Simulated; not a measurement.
# Te8Ta4Os4, PBE: a self-consistent calculation at fixed positions

Program: an electronic-structure code (development build), plane waves with its own PAW datasets. The cell is a known structure type with other elements put in, then strained and with its atoms displaced. It was generated, and needn't be a real material.

## Input

Lengths are in Å, energies in eV and positions fractional. Keys for the starting density, mixing and convergence are left out.

```yaml
crystal:
  lattice:
    - [7.094987, -0.073557, -0.000763]
    - [-0.063706, 6.246728, 0.017231]
    - [-0.31749, 0.025106, 7.776743]
  atoms:
    - { symbol: Te, position: [0.336402, 0.233941, 0.269223] }
    - { symbol: Te, position: [0.681842, 0.739589, 0.242421] }
    - { symbol: Te, position: [0.679583, 0.753196, 0.751117] }
    - { symbol: Te, position: [0.310916, 0.243197, 0.750602] }
    - { symbol: Te, position: [0.226451, 0.768151, 0.96657] }
    - { symbol: Te, position: [0.780543, 0.240323, 0.528405] }
    - { symbol: Te, position: [0.761954, 0.25432, 0.022356] }
    - { symbol: Te, position: [0.228893, 0.737853, 0.453517] }
    - { symbol: Ta, position: [0.002369, 0.521424, 0.209788] }
    - { symbol: Ta, position: [0.988449, 0.032857, 0.296605] }
    - { symbol: Ta, position: [0.99252, 0.471137, 0.814164] }
    - { symbol: Ta, position: [0.005325, 0.978563, 0.689267] }
    - { symbol: Os, position: [0.112948, 0.372007, 0.487744] }
    - { symbol: Os, position: [0.890969, 0.856419, 0.022074] }
    - { symbol: Os, position: [0.87556, 0.641916, 0.502669] }
    - { symbol: Os, position: [0.117043, 0.135766, 0.006699] }
kpoints:
  mp_grid: { grid: [3, 3, 3], shift: [0.5, 0.5, 0.5] }
magnetization:
  spin_polarized: false
scf:
  occupations: { method: cold, width: 0.0252 }
  lower_state_search: "off"
hamiltonian:
  pseudopotentials: { kind: paw }
  xc: pbe
basis:
  ecutwfc: 420
```

## Result

- Free energy: -141101.7549 eV per cell, -8818.8597 eV per atom (its zero depends on the PAW datasets)
- Energy extrapolated to zero smearing: -141101.7551 eV per cell
- Valence electrons: 244
- k-points at the start of the run: 14
- Spin: not polarised

Electrons near each atom are the smooth valence density's integral over a sphere (radii in Å: Te 1.40, Ta 1.40, Os 1.40). The spheres may overlap, only waves up to 11 Å⁻¹ are summed, and the values aren't ionic charges.

| Atom | Electrons |
|---|---|
| Te 1 | 14.35 |
| Te 2 | 14.53 |
| Te 3 | 14.36 |
| Te 4 | 14.42 |
| Te 5 | 14.48 |
| Te 6 | 14.50 |
| Te 7 | 14.37 |
| Te 8 | 14.47 |
| Ta 9 | 11.66 |
| Ta 10 | 11.68 |
| Ta 11 | 11.46 |
| Ta 12 | 11.52 |
| Os 13 | 15.77 |
| Os 14 | 15.75 |
| Os 15 | 15.60 |
| Os 16 | 15.67 |

Long-wave Fourier components of the smooth valence density, as its integral over the cell times exp(-iG·r), in electrons:

| h k l | d, Å | Re | Im |
|---|---|---|---|
| 0 0 1 | 7.777 | -0.84 | -4.89 |
| 1 0 0 | 7.088 | 71.1 | 1.41 |
| 0 1 0 | 6.246 | 1.68 | -0.10 |
| 1 0 -1 | 5.348 | -0.40 | 2.15 |
| 1 0 1 | 5.135 | -0.40 | -0.62 |
| 0 1 1 | 4.883 | 23.0 | 2.12 |
| 0 1 -1 | 4.856 | 20.0 | 0.95 |
| 1 -1 0 | 4.734 | 20.3 | -2.89 |
| 1 1 0 | 4.639 | -21.1 | -2.27 |
| 1 -1 -1 | 4.101 | 11.2 | -4.62 |
| 1 1 -1 | 4.024 | 9.52 | -2.91 |
| 1 -1 1 | 3.988 | 9.30 | -4.69 |
| 1 1 1 | 3.945 | 15.7 | -3.43 |
| 0 0 2 | 3.888 | 14.4 | 3.76 |

This state isn't known to be the ground state.
